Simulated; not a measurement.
# SnLuPd, a composed functional: a self-consistent calculation at fixed positions

Program: an electronic-structure code (development build), plane waves with its own PAW datasets. The cell is a known structure type with other elements put in, at an estimated volume. It was generated, and needn't be a real material.

## Input

Lengths are in Å, energies in eV and positions fractional. Keys for the starting density, mixing and convergence are left out.

```yaml
crystal:
  lattice:
    - [0.0, 3.225743, 3.225743]
    - [3.225743, 0.0, 3.225743]
    - [3.225743, 3.225743, 0.0]
  atoms:
    - { symbol: Sn, position: [0.0, 0.0, 0.0], spin: 0.0 }
    - { symbol: Lu, position: [0.5, 0.5, 0.5], spin: 0.0 }
    - { symbol: Pd, position: [0.25, 0.25, 0.25], spin: 1.0 }
kpoints:
  mp_grid: { grid: [3, 3, 3], shift: [0, 0, 0] }
magnetization:
  spin_polarized: true
scf:
  occupations: { method: fermi_dirac, width: 0.0276 }
hamiltonian:
  pseudopotentials: { kind: paw }
  xc:
    exchange: pbe
    correlation: pbe
    exx: [{ coeff: 0.154, omega: 0.508 }, { coeff: 0.056 }]
basis:
  ecutwfc: 420
```

## Result

The hybrid ran on the mesh above. Its free energy and density were then corrected to a 5×5×5 mesh, by adding the change that a PBE run showed between the two meshes.

- Free energy: -27735.1479 eV per cell, -9245.0493 eV per atom (its zero depends on the PAW datasets)
- Valence electrons: 57
- k-points at the start of the run: 4
- Spin: collinear
- Total spin moment of the cell: about 0.0 μB

Electrons near each atom are the smooth valence density's integral over a sphere (radii in Å: Sn 1.40, Lu 1.40, Pd 1.40). The spheres may overlap, only waves up to 11 Å⁻¹ are summed, and the values aren't ionic charges. The spin moments are the program's own, from other spheres that don't overlap.

| Atom | Electrons | Spin moment, μB |
|---|---|---|
| Sn 1 | 12.39 | 0.06 |
| Lu 2 | 22.89 | 0.08 |
| Pd 3 | 17.57 | 0.07 |

Long-wave Fourier components of the smooth valence density, as the integral over the cell of the density times exp(-iG·r), in electrons:

| h k l | d, Å | Re | Im |
|---|---|---|---|
| 0 1 0 | 3.725 | -9.51 | -13.5 |
| 1 0 0 | 3.725 | -9.51 | -13.5 |
| 0 0 1 | 3.725 | -9.51 | -13.5 |
| 1 1 1 | 3.725 | -9.51 | 13.5 |
| 0 1 1 | 3.226 | 14.2 | 0.00 |
| 1 0 1 | 3.226 | 14.2 | 0.00 |
| 1 1 0 | 3.226 | 14.2 | 0.00 |
| 0 1 -1 | 2.281 | 29.1 | 0.00 |
| 1 0 -1 | 2.281 | 29.1 | 0.00 |
| 1 -1 0 | 2.281 | 29.1 | 0.00 |
| 1 1 2 | 2.281 | 29.1 | 0.00 |
| 1 2 1 | 2.281 | 29.1 | 0.00 |
| 2 1 1 | 2.281 | 29.1 | 0.00 |
| 0 2 1 | 1.945 | -7.22 | 6.98 |

This state isn't known to be the ground state. The atoms' spin moments are those before the correction to the finer mesh.
